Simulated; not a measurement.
# Eu3In3Au3, r2SCAN +U: a self-consistent calculation at fixed positions

Program: an electronic-structure code (development build), plane waves with its own PAW datasets. The cell is a known structure type with other elements put in, at an estimated volume. It was generated, and needn't be a real material.

## Input

Lengths are in Å, energies in eV and positions fractional. Keys for the starting density, mixing and convergence are left out.

```yaml
crystal:
  lattice:
    - [3.89763901, 6.75090686, 0.0]
    - [-3.89763901, 6.75090686, 0.0]
    - [0.0, 0.0, 3.95747789]
  atoms:
    - { symbol: Eu, position: [0.585, 0.415, 0.5] }
    - { symbol: Eu, position: [0.415, 0.0, 0.5] }
    - { symbol: Eu, position: [0.0, 0.585, 0.5] }
    - { symbol: In, position: [0.245, 0.755, 0.0] }
    - { symbol: In, position: [0.755, 0.0, 0.0] }
    - { symbol: In, position: [0.0, 0.245, 0.0] }
    - { symbol: Au, position: [0.0, 0.0, 0.5] }
    - { symbol: Au, position: [0.3333, 0.3334, 0.0] }
    - { symbol: Au, position: [0.6667, 0.6666, 0.0] }
kpoints:
  mp_grid: { grid: [3, 3, 5], shift: [0.0, 0.0, 0.5] }
magnetization:
  spin_polarized: true
scf:
  occupations: { method: fermi_dirac }
hamiltonian:
  pseudopotentials: { kind: paw }
  xc: r2scan
  hubbard:
    projectors: atomic
    sites: [{ species: Eu, l: f, u: 6.01, j: 0.52 }]
basis:
  ecutwfc: 500
```

## Result

- Free energy: -82672.2354 eV per cell, -9185.8039 eV per atom (its zero depends on the PAW datasets)
- Energy extrapolated to zero smearing: -82672.1600 eV per cell
- Valence electrons: 147
- k-points at the start of the run: 12
- Spin: collinear
- Total spin moment of the cell: about 21.7 μB

Electrons near each atom are the smooth valence density's integral over a sphere (radii in Å: Eu 1.40, In 1.40, Au 1.40). The spheres may overlap, only waves up to 11 Å⁻¹ are summed, and the values aren't ionic charges. The spin moments are the program's own, from other spheres that don't overlap.

| Atom | Electrons | Spin moment, μB |
|---|---|---|
| Eu 1 | 14.94 | 6.93 |
| Eu 2 | 14.94 | 6.93 |
| Eu 3 | 14.94 | 6.93 |
| In 4 | 11.57 | 0.00 |
| In 5 | 11.57 | 0.00 |
| In 6 | 11.57 | 0.00 |
| Au 7 | 18.08 | 0.01 |
| Au 8 | 17.98 | -0.01 |
| Au 9 | 17.98 | -0.01 |

Long-wave Fourier components of the smooth valence density, as the integral over the cell of the density times exp(-iG·r), in electrons:

| h k l | d, Å | Re | Im |
|---|---|---|---|
| 0 1 0 | 6.751 | 1.43 | 0.00 |
| 1 1 0 | 6.751 | 1.45 | 0.00 |
| 1 0 0 | 6.751 | 1.45 | 0.00 |
| 0 0 1 | 3.958 | 6.37 | 0.00 |
| 1 2 0 | 3.898 | 19.1 | -4.65 |
| 1 -1 0 | 3.898 | 19.1 | -4.65 |
| 2 1 0 | 3.898 | 19.1 | 4.65 |
| 0 1 1 | 3.414 | -9.40 | 0.00 |
| 0 1 -1 | 3.414 | -9.40 | 0.00 |
| 1 1 1 | 3.414 | -9.38 | 0.00 |
| 1 1 -1 | 3.414 | -9.38 | 0.00 |
| 1 0 1 | 3.414 | -9.38 | 0.00 |
| 1 0 -1 | 3.414 | -9.38 | 0.00 |
| 0 2 0 | 3.376 | 12.8 | 0.00 |

This state isn't known to be the ground state.
